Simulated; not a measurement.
# Re8Sc4, PBE: a self-consistent calculation at fixed positions

Program: an electronic-structure code (development build), plane waves with its own PAW datasets. The cell is strained, with displaced atoms. It was generated, and needn't be a real material.

## Input

Lengths are in Å, energies in eV and positions fractional. Keys for the starting density, mixing and convergence are left out.

```yaml
crystal:
  lattice:
    - [5.411132, 0.025598, -0.052964]
    - [-2.683398, 4.577466, 0.054208]
    - [-0.086334, 0.052186, 8.927933]
  atoms:
    - { symbol: Re, position: [0.968072, 0.988732, 0.977348] }
    - { symbol: Re, position: [0.00721, 0.05056, 0.494537] }
    - { symbol: Sc, position: [0.330843, 0.62436, 0.07249] }
    - { symbol: Sc, position: [0.677358, 0.350975, 0.562044] }
    - { symbol: Sc, position: [0.318161, 0.610344, 0.437594] }
    - { symbol: Sc, position: [0.702103, 0.351723, 0.943722] }
    - { symbol: Re, position: [0.784804, 0.670604, 0.257018] }
    - { symbol: Re, position: [0.154242, 0.85949, 0.74574] }
    - { symbol: Re, position: [0.375529, 0.170846, 0.251627] }
    - { symbol: Re, position: [0.223306, 0.373438, 0.749939] }
    - { symbol: Re, position: [0.814124, 0.215376, 0.214797] }
    - { symbol: Re, position: [0.678595, 0.839191, 0.735606] }
kpoints:
  mp_grid: { grid: [4, 4, 2], shift: [0.0, 0.0, 0.0] }
magnetization:
  spin_polarized: false
scf:
  occupations: { method: fermi_dirac }
  lower_state_search: "off"
hamiltonian:
  pseudopotentials: { kind: paw }
  xc: pbe
basis:
  ecutwfc: 420
```

## Result

- Free energy: -95487.8245 eV per cell, -7957.3187 eV per atom (its zero depends on the PAW datasets)
- Energy extrapolated to zero smearing: -95487.6516 eV per cell
- Valence electrons: 164
- k-points at the start of the run: 20
- Spin: not polarised

Electrons near each atom are the smooth valence density's integral over a sphere (radii in Å: Re 1.40, Sc 1.40). The spheres may overlap, only waves up to 11 Å⁻¹ are summed, and the values aren't ionic charges.

| Atom | Electrons |
|---|---|
| Re 1 | 13.71 |
| Re 2 | 13.67 |
| Sc 3 | 9.58 |
| Sc 4 | 9.53 |
| Sc 5 | 9.65 |
| Sc 6 | 9.62 |
| Re 7 | 13.79 |
| Re 8 | 13.79 |
| Re 9 | 13.89 |
| Re 10 | 13.81 |
| Re 11 | 13.97 |
| Re 12 | 13.89 |

Long-wave Fourier components of the smooth valence density, as its integral over the cell times exp(-iG·r), in electrons:

| h k l | d, Å | Re | Im |
|---|---|---|---|
| 0 0 1 | 8.926 | 0.40 | 0.81 |
| 1 0 0 | 4.681 | 11.2 | 5.67 |
| 1 -1 0 | 4.641 | 21.3 | 2.66 |
| 0 1 0 | 4.590 | 7.56 | -5.86 |
| 0 0 2 | 4.463 | -21.0 | -3.45 |
| 1 0 -1 | 4.164 | -9.53 | -1.63 |
| 1 -1 -1 | 4.157 | 4.04 | -6.41 |
| 1 0 1 | 4.127 | 12.4 | 11.2 |
| 0 1 1 | 4.102 | -10.3 | 6.03 |
| 1 -1 1 | 4.080 | -11.1 | 6.33 |
| 0 1 -1 | 4.062 | 11.9 | -4.58 |
| 1 -1 -2 | 3.254 | -3.83 | 1.48 |
| 1 0 -2 | 3.248 | 5.08 | -2.55 |
| 0 1 2 | 3.219 | -3.36 | -3.07 |

This state isn't known to be the ground state.
